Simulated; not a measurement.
# Ho2Cs2Se6Zn2, PBE: a self-consistent calculation at fixed positions

Program: an electronic-structure code (development build), plane waves with its own PAW datasets. The cell matches entry 4317673 of the Crystallography Open Database, at 1.005 times its volume per atom.

## Input

Lengths are in Å, energies in eV and positions fractional. Keys for the starting density, mixing and convergence are left out.

```yaml
crystal:
  lattice:
    - [4.134444, 0.0, 0.0]
    - [2.067222, -7.920302, 0.0]
    - [0.0, 0.0, -10.915733]
  atoms:
    - { symbol: Ho, position: [0.0, 0.0, 0.0] }
    - { symbol: Ho, position: [0.0, 0.0, 0.5] }
    - { symbol: Cs, position: [0.74104, 0.51792, 0.75] }
    - { symbol: Cs, position: [0.25896, 0.48208, 0.25] }
    - { symbol: Se, position: [0.38157, 0.23686, 0.94264] }
    - { symbol: Se, position: [0.61843, 0.76314, 0.44264] }
    - { symbol: Se, position: [0.61843, 0.76314, 0.05736] }
    - { symbol: Se, position: [0.38157, 0.23686, 0.55736] }
    - { symbol: Se, position: [0.05452, 0.89096, 0.75] }
    - { symbol: Se, position: [0.94548, 0.10904, 0.25] }
    - { symbol: Zn, position: [0.45965, 0.0807, 0.75] }
    - { symbol: Zn, position: [0.54035, 0.9193, 0.25] }
kpoints:
  mp_grid: { grid: [5, 3, 2], shift: [0.5, 0.0, 0.0] }
magnetization:
  spin_polarized: false
scf:
  occupations: { method: fermi_dirac }
  lower_state_search: "off"
hamiltonian:
  pseudopotentials: { kind: paw }
  xc: pbe
basis:
  ecutwfc: 420
```

## Result

- Free energy: -73443.9266 eV per cell, -6120.3272 eV per atom (its zero depends on the PAW datasets)
- Energy extrapolated to zero smearing: -73443.2170 eV per cell
- Valence electrons: 180
- k-points at the start of the run: 16
- Spin: not polarised

Electrons near each atom are the smooth valence density's integral over a sphere (radii in Å: Ho 1.40, Cs 1.40, Se 1.40, Zn 1.40). The spheres may overlap, only waves up to 11 Å⁻¹ are summed, and the values aren't ionic charges.

| Atom | Electrons |
|---|---|
| Ho 1 | 18.88 |
| Ho 2 | 18.88 |
| Cs 3 | 6.67 |
| Cs 4 | 6.67 |
| Se 5 | 15.06 |
| Se 6 | 15.06 |
| Se 7 | 15.06 |
| Se 8 | 15.06 |
| Se 9 | 15.10 |
| Se 10 | 15.10 |
| Zn 11 | 11.33 |
| Zn 12 | 11.33 |

Long-wave Fourier components of the smooth valence density, as its integral over the cell times exp(-iG·r), in electrons:

| h k l | d, Å | Re | Im |
|---|---|---|---|
| 0 1 0 | 7.920 | 71.8 | 0.00 |
| 0 1 1 | 6.411 | 11.2 | 0.00 |
| 0 1 -1 | 6.411 | -11.2 | 0.00 |
| 0 0 2 | 5.458 | 16.6 | 0.00 |
| 0 1 2 | 4.494 | 9.14 | 0.00 |
| 0 1 -2 | 4.494 | 9.14 | 0.00 |
| 1 0 0 | 4.000 | -0.80 | 0.00 |
| 1 1 0 | 4.000 | -0.80 | 0.00 |
| 0 2 0 | 3.960 | 5.56 | 0.00 |
| 1 0 1 | 3.756 | 16.2 | 0.00 |
| 1 0 -1 | 3.756 | -16.2 | 0.00 |
| 1 1 1 | 3.756 | -16.2 | 0.00 |
| 1 1 -1 | 3.756 | 16.2 | 0.00 |
| 0 2 1 | 3.723 | -3.66 | 0.00 |

This state isn't known to be the ground state.
